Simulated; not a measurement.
# MnAlF5, a composed functional: a self-consistent calculation at fixed positions

Program: an electronic-structure code (development build), plane waves with its own PAW datasets. The cell is a known structure type with other elements put in, then strained and with its atoms displaced. It was generated, and needn't be a real material.

## Input

Lengths are in Å, energies in eV and positions fractional. Keys for the starting density, mixing and convergence are left out.

```yaml
crystal:
  lattice:
    - [0.000484, -0.000609, 3.598335]
    - [3.75396, -3.135058, 1.800204]
    - [3.754258, 3.135995, -1.799192]
  atoms:
    - { symbol: Mn, position: [0.057281, 0.964976, 0.009673] }
    - { symbol: Al, position: [0.039983, 0.496675, 0.488706] }
    - { symbol: F, position: [0.902127, 0.816167, 0.697588] }
    - { symbol: F, position: [0.00558, 0.220567, 0.26172] }
    - { symbol: F, position: [0.509193, 0.470375, 0.546424] }
    - { symbol: F, position: [0.768267, 0.75597, 0.198674] }
    - { symbol: F, position: [0.320431, 0.207733, 0.740737] }
kpoints:
  mp_grid: { grid: [6, 4, 4], shift: [0.0, 0.5, 0.5] }
magnetization:
  spin_polarized: false
scf:
  occupations: { method: fermi_dirac }
  lower_state_search: "off"
hamiltonian:
  pseudopotentials: { kind: paw }
  xc: { exchange: r2scan, correlation: pbe }
basis:
  ecutwfc: 500
```

## Result

- Free energy: -8496.2157 eV per cell, -1213.7451 eV per atom (its zero depends on the PAW datasets)
- Energy extrapolated to zero smearing: -8496.1165 eV per cell
- Valence electrons: 53
- k-points at the start of the run: 48
- Spin: not polarised

Electrons near each atom are the smooth valence density's integral over a sphere (radii in Å: Mn 1.40, Al 1.40, F 0.96). The spheres may overlap, only waves up to 11 Å⁻¹ are summed, and the values aren't ionic charges.

| Atom | Electrons |
|---|---|
| Mn 1 | 14.47 |
| Al 2 | 5.29 |
| F 3 | 6.81 |
| F 4 | 6.81 |
| F 5 | 6.91 |
| F 6 | 6.82 |
| F 7 | 6.84 |

Long-wave Fourier components of the smooth valence density, as its integral over the cell times exp(-iG·r), in electrons:

| h k l | d, Å | Re | Im |
|---|---|---|---|
| 0 0 1 | 4.813 | 4.12 | 1.05 |
| 0 1 0 | 4.812 | 10.4 | 1.22 |
| 0 1 1 | 3.754 | 17.5 | 4.73 |
| 1 1 0 | 3.245 | 4.32 | 1.23 |
| 1 0 -1 | 3.245 | 6.59 | 3.81 |
| 0 1 -1 | 3.135 | 14.4 | 3.97 |
| 1 1 -1 | 3.121 | 15.6 | -2.30 |
| 1 0 0 | 3.120 | 13.1 | -0.08 |
| 0 0 2 | 2.407 | -4.12 | -9.39 |
| 0 2 0 | 2.406 | -4.01 | 5.34 |
| 1 2 0 | 2.400 | -6.05 | -1.27 |
| 1 1 1 | 2.400 | -6.11 | -3.92 |
| 1 0 -2 | 2.400 | -5.63 | -4.35 |
| 1 -1 -1 | 2.399 | -6.80 | -6.29 |

This state isn't known to be the ground state.
